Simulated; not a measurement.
# OC2H4, a composed functional: a self-consistent calculation at fixed positions

Program: an electronic-structure code (development build), plane waves with its own PAW datasets. The system is an isolated atom, molecule or cluster in a periodic box.

## Input

Lengths are in Å, energies in eV and positions fractional. Keys for the starting density, mixing and convergence are left out.

```yaml
crystal:
  lattice:
    - [9.412254, 0.0, 0.0]
    - [0.0, 10.142865, 0.0]
    - [0.0, 0.0, 10.513848]
  atoms:
    - { symbol: O, position: [0.592869707, 0.357758714, 0.440976759], spin: 1.0 }
    - { symbol: C, position: [0.604138694, 0.497511244, 0.449154981], spin: 1.0 }
    - { symbol: C, position: [0.504383576, 0.539415578, 0.554135528] }
    - { symbol: H, position: [0.57161777, 0.541595945, 0.361962188] }
    - { symbol: H, position: [0.395861306, 0.535143366, 0.517327657] }
    - { symbol: H, position: [0.5167436, 0.478037279, 0.638037812] }
    - { symbol: H, position: [0.525085352, 0.642241286, 0.572365725] }
kpoints:
  mp_grid: { grid: [1, 1, 1], shift: [0.0, 0.0, 0.0] }
magnetization:
  spin_polarized: true
scf:
  occupations: { method: fermi_dirac }
hamiltonian:
  pseudopotentials: { kind: paw }
  xc: { exchange: { slater: 0.71, rpbe: 0.29 }, correlation: lyp }
basis:
  ecutwfc: 420
```

## Result

- Free energy: -1096.0825 eV per cell, -156.5832 eV per atom (its zero depends on the PAW datasets)
- Energy extrapolated to zero smearing: -1096.0812 eV per cell
- Valence electrons: 18
- k-points at the start of the run: 1
- Spin: collinear, with every site's spin moment under 0.01 μB

Electrons near each atom are the smooth valence density's integral over a sphere (radii in Å: O 0.95, C 1.06, H 0.66). The spheres may overlap, only waves up to 11 Å⁻¹ are summed, and the values aren't ionic charges.

| Atom | Electrons |
|---|---|
| O 1 | 5.55 |
| C 2 | 4.35 |
| C 3 | 4.65 |
| H 4 | 0.88 |
| H 5 | 0.84 |
| H 6 | 0.85 |
| H 7 | 0.88 |

Long-wave Fourier components of the smooth valence density, as its integral over the cell times exp(-iG·r), in electrons:

| h k l | d, Å | Re | Im |
|---|---|---|---|
| 0 0 1 | 10.514 | -15.7 | -1.55 |
| 0 1 0 | 10.143 | -14.4 | -2.86 |
| 1 0 0 | 9.412 | -15.1 | 5.76 |
| 0 1 1 | 7.300 | 10.5 | 3.47 |
| 0 1 -1 | 7.300 | 14.6 | 1.76 |
| 1 0 1 | 7.013 | 15.2 | -4.15 |
| 1 0 -1 | 7.013 | 11.1 | -5.88 |
| 1 1 0 | 6.899 | 14.6 | -2.19 |
| 1 -1 0 | 6.899 | 9.66 | -6.29 |
| 1 1 1 | 5.768 | -12.6 | 0.56 |
| 1 1 -1 | 5.768 | -13.0 | 3.01 |
| 1 -1 1 | 5.768 | -11.6 | 6.07 |
| 1 -1 -1 | 5.768 | -5.02 | 5.04 |
| 0 0 2 | 5.257 | 10.3 | 2.63 |

This state isn't known to be the ground state.
